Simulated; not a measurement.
# SrSi2, a composed functional: a self-consistent calculation at fixed positions

Program: an electronic-structure code (development build), plane waves with its own PAW datasets. The cell is a known structure type with other elements put in, then strained and with its atoms displaced. It was generated, and needn't be a real material.

## Input

Lengths are in Å, energies in eV and positions fractional. Keys for the starting density, mixing and convergence are left out.

```yaml
crystal:
  lattice:
    - [1.92609, 3.390948, 0.013887]
    - [-2.134383, 3.511206, -0.01425]
    - [0.030577, -0.000228, 4.435635]
  atoms:
    - { symbol: Sr, position: [0.00628, 0.999726, 0.000493] }
    - { symbol: Si, position: [0.330432, 0.32994, 0.507638] }
    - { symbol: Si, position: [0.678566, 0.662523, 0.487997] }
kpoints:
  mp_grid: { grid: [5, 5, 4], shift: [0.0, 0.5, 0.5] }
magnetization:
  spin_polarized: false
scf:
  occupations: { method: fermi_dirac }
  lower_state_search: "off"
hamiltonian:
  pseudopotentials: { kind: paw }
  xc: { exchange: r2scan, correlation: pbesol }
basis:
  ecutwfc: 500
```

## Result

- Free energy: -4845.5331 eV per cell, -1615.1777 eV per atom (its zero depends on the PAW datasets)
- Energy extrapolated to zero smearing: -4845.5067 eV per cell
- Valence electrons: 18
- k-points at the start of the run: 50
- Spin: not polarised

Electrons near each atom are the smooth valence density's integral over a sphere (radii in Å: Sr 1.40, Si 1.40). The spheres may overlap, only waves up to 11 Å⁻¹ are summed, and the values aren't ionic charges.

| Atom | Electrons |
|---|---|
| Sr 1 | 8.16 |
| Si 2 | 3.65 |
| Si 3 | 3.64 |

Long-wave Fourier components of the smooth valence density, as its integral over the cell times exp(-iG·r), in electrons:

| h k l | d, Å | Re | Im |
|---|---|---|---|
| 0 0 1 | 4.435 | 2.21 | -0.08 |
| 0 1 0 | 3.590 | 3.88 | -0.03 |
| 1 1 0 | 3.446 | 3.65 | -0.20 |
| 1 0 0 | 3.407 | 3.89 | -0.17 |
| 0 1 -1 | 2.807 | 5.06 | 0.03 |
| 0 1 1 | 2.774 | 5.16 | 0.03 |
| 1 1 1 | 2.722 | 4.85 | -0.16 |
| 1 1 -1 | 2.721 | 5.04 | -0.16 |
| 1 0 1 | 2.717 | 4.88 | -0.18 |
| 1 0 -1 | 2.687 | 4.58 | -0.17 |
| 0 0 2 | 2.218 | 3.13 | -0.01 |
| 1 2 0 | 2.052 | 2.58 | -0.09 |
| 1 -1 0 | 2.027 | 2.43 | -0.10 |
| 2 1 0 | 1.950 | 2.01 | -0.16 |

This state isn't known to be the ground state.
